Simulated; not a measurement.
# TeIBi, a composed functional: a self-consistent calculation at fixed positions

Program: an electronic-structure code (development build), plane waves with its own PAW datasets. The cell is strained, with displaced atoms. It was generated, and needn't be a real material.

## Input

Lengths are in Å, energies in eV and positions fractional. Keys for the starting density, mixing and convergence are left out.

```yaml
crystal:
  lattice:
    - [4.418774, -0.004684, 0.019603]
    - [-2.213444, 3.82578, -0.008586]
    - [0.030829, 0.002207, 6.997789]
  atoms:
    - { symbol: Te, position: [0.630095, 0.333395, 0.437408] }
    - { symbol: I, position: [0.34794, 0.684324, 0.707974] }
    - { symbol: Bi, position: [0.010783, 0.983186, 0.987356] }
kpoints:
  mp_grid: { grid: [5, 5, 3], shift: [0.0, 0.0, 0.5] }
magnetization:
  spin_polarized: false
scf:
  occupations: { method: cold, width: 0.1219 }
  lower_state_search: "off"
hamiltonian:
  pseudopotentials: { kind: paw }
  xc: { exchange: b88, correlation: pbe }
basis:
  ecutwfc: 420
```

## Result

- Free energy: -26975.5920 eV per cell, -8991.8640 eV per atom (its zero depends on the PAW datasets)
- Energy extrapolated to zero smearing: -26975.5922 eV per cell
- Valence electrons: 48
- k-points at the start of the run: 38
- Spin: not polarised

Electrons near each atom are the smooth valence density's integral over a sphere (radii in Å: Te 1.40, I 1.40, Bi 1.40). The spheres may overlap, only waves up to 11 Å⁻¹ are summed, and the values aren't ionic charges.

| Atom | Electrons |
|---|---|
| Te 1 | 13.97 |
| I 2 | 14.96 |
| Bi 3 | 12.64 |

Long-wave Fourier components of the smooth valence density, as its integral over the cell times exp(-iG·r), in electrons:

| h k l | d, Å | Re | Im |
|---|---|---|---|
| 0 0 1 | 6.998 | -4.22 | 10.1 |
| 1 -1 0 | 3.829 | 0.16 | -2.17 |
| 0 1 0 | 3.823 | -0.75 | 2.25 |
| 1 0 0 | 3.822 | -4.84 | -2.27 |
| 0 0 2 | 3.499 | 6.65 | 3.34 |
| 1 -1 1 | 3.370 | 0.09 | 1.50 |
| 1 0 1 | 3.366 | 28.4 | -7.91 |
| 0 1 1 | 3.356 | 1.36 | 4.95 |
| 0 1 -1 | 3.354 | 27.7 | 8.11 |
| 1 -1 -1 | 3.349 | 25.5 | 8.78 |
| 1 0 -1 | 3.343 | 5.21 | -2.43 |
| 1 -1 2 | 2.592 | 18.1 | -11.5 |
| 1 0 2 | 2.591 | -0.65 | 9.63 |
| 0 1 2 | 2.582 | 15.5 | -11.2 |

This state isn't known to be the ground state.
